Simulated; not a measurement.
# NiSnU, PBE: a self-consistent calculation at fixed positions

Program: an electronic-structure code (development build), plane waves with its own PAW datasets. The cell matches entry 1539410 of the Crystallography Open Database, at 1.000 times its volume per atom.

## Input

Lengths are in Å, energies in eV and positions fractional. Keys for the starting density, mixing and convergence are left out.

```yaml
crystal:
  lattice:
    - [0.0, 3.19232956, 3.19232956]
    - [3.19232956, 0.0, 3.19232956]
    - [3.19232956, 3.19232956, 0.0]
  atoms:
    - { symbol: Ni, position: [0.0, 0.0, 0.0], spin: 2.0 }
    - { symbol: Sn, position: [0.25, 0.25, 0.25], spin: 0.0 }
    - { symbol: U, position: [0.5, 0.5, 0.5], spin: -2.0 }
kpoints:
  mp_grid: { grid: [5, 5, 5], shift: [0.0, 0.0, 0.0] }
magnetization:
  spin_polarized: true
scf:
  occupations: { method: fermi_dirac }
hamiltonian:
  pseudopotentials: { kind: paw }
  xc: pbe
basis:
  ecutwfc: 420
```

## Result

- Free energy: -25952.3729 eV per cell, -8650.7910 eV per atom (its zero depends on the PAW datasets)
- Energy extrapolated to zero smearing: -25952.2685 eV per cell
- Valence electrons: 46
- k-points at the start of the run: 10
- Spin: collinear
- Total spin moment of the cell: about -2.0 μB

Electrons near each atom are the smooth valence density's integral over a sphere (radii in Å: Ni 1.38, Sn 1.40, U 1.40). The spheres may overlap, only waves up to 11 Å⁻¹ are summed, and the values aren't ionic charges. The spin moments are the program's own, from other spheres that don't overlap.

| Atom | Electrons | Spin moment, μB |
|---|---|---|
| Ni 1 | 17.50 | 0.28 |
| Sn 2 | 12.84 | 0.00 |
| U 3 | 11.08 | -1.94 |

Long-wave Fourier components of the smooth valence density, as the integral over the cell of the density times exp(-iG·r), in electrons:

| h k l | d, Å | Re | Im |
|---|---|---|---|
| 0 0 1 | 3.686 | 7.56 | -9.57 |
| 0 1 0 | 3.686 | 7.56 | -9.57 |
| 1 0 0 | 3.686 | 7.56 | -9.57 |
| 1 1 1 | 3.686 | 7.56 | 9.57 |
| 0 1 1 | 3.192 | 11.4 | 0.00 |
| 1 0 1 | 3.192 | 11.4 | 0.00 |
| 1 1 0 | 3.192 | 11.4 | 0.00 |
| 0 1 -1 | 2.257 | 20.5 | 0.00 |
| 1 0 -1 | 2.257 | 20.5 | 0.00 |
| 1 1 2 | 2.257 | 20.5 | 0.00 |
| 1 -1 0 | 2.257 | 20.5 | 0.00 |
| 1 2 1 | 2.257 | 20.5 | 0.00 |
| 2 1 1 | 2.257 | 20.5 | 0.00 |
| 0 1 2 | 1.925 | 8.29 | 4.84 |

This state isn't known to be the ground state. An open f shell has many self-consistent states, and a run often ends in a higher one.
